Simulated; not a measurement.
# As6Sn2, r2SCAN0: a self-consistent calculation at fixed positions

Program: an electronic-structure code (development build), plane waves with its own PAW datasets. The cell is a known structure type with other elements put in, then strained and with its atoms displaced. It was generated, and needn't be a real material.

## Input

Lengths are in Å, energies in eV and positions fractional. Keys for the starting density, mixing and convergence are left out.

```yaml
crystal:
  lattice:
    - [3.80779, 2.055775, 3.569968]
    - [-4.015578, 2.194206, 3.704586]
    - [0.015991, -4.164737, 3.585462]
  atoms:
    - { symbol: As, position: [0.772682, 0.255594, 0.76941] }
    - { symbol: As, position: [0.775153, 0.784983, 0.20724] }
    - { symbol: As, position: [0.223173, 0.807302, 0.78318] }
    - { symbol: As, position: [0.247019, 0.758601, 0.176891] }
    - { symbol: As, position: [0.717329, 0.211926, 0.180184] }
    - { symbol: As, position: [0.200837, 0.210708, 0.785935] }
    - { symbol: Sn, position: [0.282179, 0.230686, 0.26865] }
    - { symbol: Sn, position: [0.813989, 0.71163, 0.698345] }
kpoints:
  mp_grid: { grid: [2, 2, 2], shift: [0, 0, 0] }
magnetization:
  spin_polarized: false
scf:
  occupations: { method: fermi_dirac, width: 0.1114 }
hamiltonian:
  pseudopotentials: { kind: paw }
  xc: r2scan0
basis:
  ecutwfc: 500
```

## Result

The hybrid ran on the mesh above. Its free energy and density were then corrected to a 3×3×4 mesh, by adding the change that an r2SCAN run showed between the two meshes.

- Free energy: -41256.8139 eV per cell, -5157.1017 eV per atom (its zero depends on the PAW datasets)
- Valence electrons: 118
- k-points at the start of the run: 8
- Spin: not polarised

Electrons near each atom are the smooth valence density's integral over a sphere (radii in Å: As 1.40, Sn 1.40). The spheres may overlap, only waves up to 11 Å⁻¹ are summed, and the values aren't ionic charges.

| Atom | Electrons |
|---|---|
| As 1 | 14.28 |
| As 2 | 14.04 |
| As 3 | 14.46 |
| As 4 | 14.24 |
| As 5 | 14.38 |
| As 6 | 14.19 |
| Sn 7 | 12.29 |
| Sn 8 | 12.27 |

Long-wave Fourier components of the smooth valence density, as its integral over the cell times exp(-iG·r), in electrons:

| h k l | d, Å | Re | Im |
|---|---|---|---|
| 0 1 0 | 5.831 | 12.8 | -0.60 |
| 1 0 0 | 5.546 | 9.80 | -0.45 |
| 0 0 1 | 5.404 | 16.9 | 1.77 |
| 0 1 1 | 4.218 | 8.41 | -2.88 |
| 1 0 1 | 4.153 | 3.30 | 10.5 |
| 1 1 0 | 4.139 | 4.75 | 0.83 |
| 1 -1 0 | 3.908 | -4.38 | -12.5 |
| 0 1 -1 | 3.751 | -0.07 | 2.22 |
| 1 0 -1 | 3.639 | -3.37 | -14.6 |
| 1 1 1 | 3.618 | 29.1 | 4.21 |
| 1 -1 1 | 3.188 | -4.39 | -0.73 |
| 1 -1 -1 | 3.146 | -15.9 | 2.77 |
| 1 1 -1 | 3.031 | -4.78 | -2.99 |
| 0 2 0 | 2.916 | -68.3 | -2.31 |

This state isn't known to be the ground state.
